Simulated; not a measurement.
# SnCsCl3, r2SCAN: a self-consistent calculation at fixed positions

Program: an electronic-structure code (development build), plane waves with its own PAW datasets. The cell matches entry 1541963 of the Crystallography Open Database, at 1.009 times its volume per atom.

## Input

Lengths are in Å, energies in eV and positions fractional. Keys for the starting density, mixing and convergence are left out.

```yaml
crystal:
  lattice:
    - [5.519873, 0.0, 0.0]
    - [0.0, 5.519873, 0.0]
    - [0.0, 0.0, 5.519873]
  atoms:
    - { symbol: Sn, position: [0.5, 0.5, 0.5] }
    - { symbol: Cs, position: [0.0, 0.0, 0.0] }
    - { symbol: Cl, position: [0.5, 0.5, 0.0] }
    - { symbol: Cl, position: [0.0, 0.5, 0.5] }
    - { symbol: Cl, position: [0.5, 0.0, 0.5] }
kpoints:
  mp_grid: { grid: [3, 3, 3], shift: [0.5, 0.5, 0.5] }
magnetization:
  spin_polarized: false
scf:
  occupations: { method: fermi_dirac }
  lower_state_search: "off"
hamiltonian:
  pseudopotentials: { kind: paw }
  xc: r2scan
basis:
  ecutwfc: 500
```

## Result

- Free energy: -14983.1396 eV per cell, -2996.6279 eV per atom (its zero depends on the PAW datasets)
- Energy extrapolated to zero smearing: -14983.1386 eV per cell
- Valence electrons: 44
- k-points at the start of the run: 4
- Spin: not polarised

Electrons near each atom are the smooth valence density's integral over a sphere (radii in Å: Sn 1.40, Cs 1.40, Cl 1.28). The spheres may overlap, only waves up to 11 Å⁻¹ are summed, and the values aren't ionic charges.

| Atom | Electrons |
|---|---|
| Sn 1 | 11.98 |
| Cs 2 | 6.66 |
| Cl 3 | 6.23 |
| Cl 4 | 6.23 |
| Cl 5 | 6.23 |

Long-wave Fourier components of the smooth valence density, as its integral over the cell times exp(-iG·r), in electrons:

| h k l | d, Å | Re | Im |
|---|---|---|---|
| 0 0 1 | 5.520 | -11.0 | 0.00 |
| 0 1 0 | 5.520 | -11.0 | 0.00 |
| 1 0 0 | 5.520 | -11.0 | 0.00 |
| 0 1 1 | 3.903 | 9.44 | 0.00 |
| 0 1 -1 | 3.903 | 9.44 | 0.00 |
| 1 0 1 | 3.903 | 9.44 | 0.00 |
| 1 0 -1 | 3.903 | 9.44 | 0.00 |
| 1 1 0 | 3.903 | 9.44 | 0.00 |
| 1 -1 0 | 3.903 | 9.44 | 0.00 |
| 1 1 1 | 3.187 | 6.36 | 0.00 |
| 1 1 -1 | 3.187 | 6.36 | 0.00 |
| 1 -1 1 | 3.187 | 6.36 | 0.00 |
| 1 -1 -1 | 3.187 | 6.36 | 0.00 |
| 0 0 2 | 2.760 | 19.3 | 0.00 |

This state isn't known to be the ground state.
